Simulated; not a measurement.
# CsCrP2S7, PBE: a self-consistent calculation at fixed positions

Program: an electronic-structure code (development build), plane waves with its own PAW datasets. The cell matches entry 2228057 of the Crystallography Open Database, at 1.031 times its volume per atom.

## Input

Lengths are in Å, energies in eV and positions fractional. Keys for the starting density, mixing and convergence are left out.

```yaml
crystal:
  lattice:
    - [4.337756, 4.822418, 0.0]
    - [4.337756, -4.822418, 0.0]
    - [0.89871, 0.0, -6.760751]
  atoms:
    - { symbol: Cs, position: [0.89716, 0.10284, 0.0] }
    - { symbol: Cr, position: [0.48837, 0.51163, 0.5] }
    - { symbol: P, position: [0.94007, 0.66113, 0.5753] }
    - { symbol: P, position: [0.33887, 0.05993, 0.4247] }
    - { symbol: S, position: [0.67587, 0.64289, 0.7663] }
    - { symbol: S, position: [0.35711, 0.32413, 0.2337] }
    - { symbol: S, position: [0.84387, 0.52393, 0.3352] }
    - { symbol: S, position: [0.47607, 0.15613, 0.6648] }
    - { symbol: S, position: [0.17438, 0.54942, 0.7166] }
    - { symbol: S, position: [0.45058, 0.82562, 0.2834] }
    - { symbol: S, position: [0.0073, 0.9927, 0.5] }
kpoints:
  mp_grid: { grid: [3, 3, 3], shift: [0.0, 0.0, 0.5] }
magnetization:
  spin_polarized: false
scf:
  occupations: { method: fermi_dirac }
  lower_state_search: "off"
hamiltonian:
  pseudopotentials: { kind: paw }
  xc: pbe
basis:
  ecutwfc: 420
```

## Result

- Free energy: -16879.3824 eV per cell, -1534.4893 eV per atom (its zero depends on the PAW datasets)
- Energy extrapolated to zero smearing: -16879.2224 eV per cell
- Valence electrons: 75
- k-points at the start of the run: 10
- Spin: not polarised

Electrons near each atom are the smooth valence density's integral over a sphere (radii in Å: Cs 1.40, Cr 1.40, P 1.39, S 1.32). The spheres may overlap, only waves up to 11 Å⁻¹ are summed, and the values aren't ionic charges.

| Atom | Electrons |
|---|---|
| Cs 1 | 6.69 |
| Cr 2 | 13.31 |
| P 3 | 5.49 |
| P 4 | 5.49 |
| S 5 | 5.43 |
| S 6 | 5.43 |
| S 7 | 5.41 |
| S 8 | 5.41 |
| S 9 | 5.44 |
| S 10 | 5.44 |
| S 11 | 5.46 |

Long-wave Fourier components of the smooth valence density, as its integral over the cell times exp(-iG·r), in electrons:

| h k l | d, Å | Re | Im |
|---|---|---|---|
| 0 0 1 | 6.761 | -24.2 | 0.00 |
| 0 1 0 | 6.419 | -10.6 | 0.92 |
| 1 0 0 | 6.419 | -10.6 | -0.92 |
| 0 1 1 | 4.902 | 8.82 | -8.57 |
| 1 0 1 | 4.902 | 8.82 | 8.57 |
| 1 -1 0 | 4.822 | 14.8 | -3.08 |
| 0 1 -1 | 4.442 | 13.9 | -2.09 |
| 1 0 -1 | 4.442 | 13.9 | 2.09 |
| 1 1 0 | 4.300 | 5.38 | 0.00 |
| 1 -1 1 | 3.926 | -8.86 | 9.75 |
| 1 -1 -1 | 3.926 | -8.86 | 9.75 |
| 1 1 1 | 3.866 | -10.2 | 0.00 |
| 1 1 -1 | 3.429 | 1.06 | 0.00 |
| 0 0 2 | 3.380 | 4.29 | 0.00 |

This state isn't known to be the ground state.
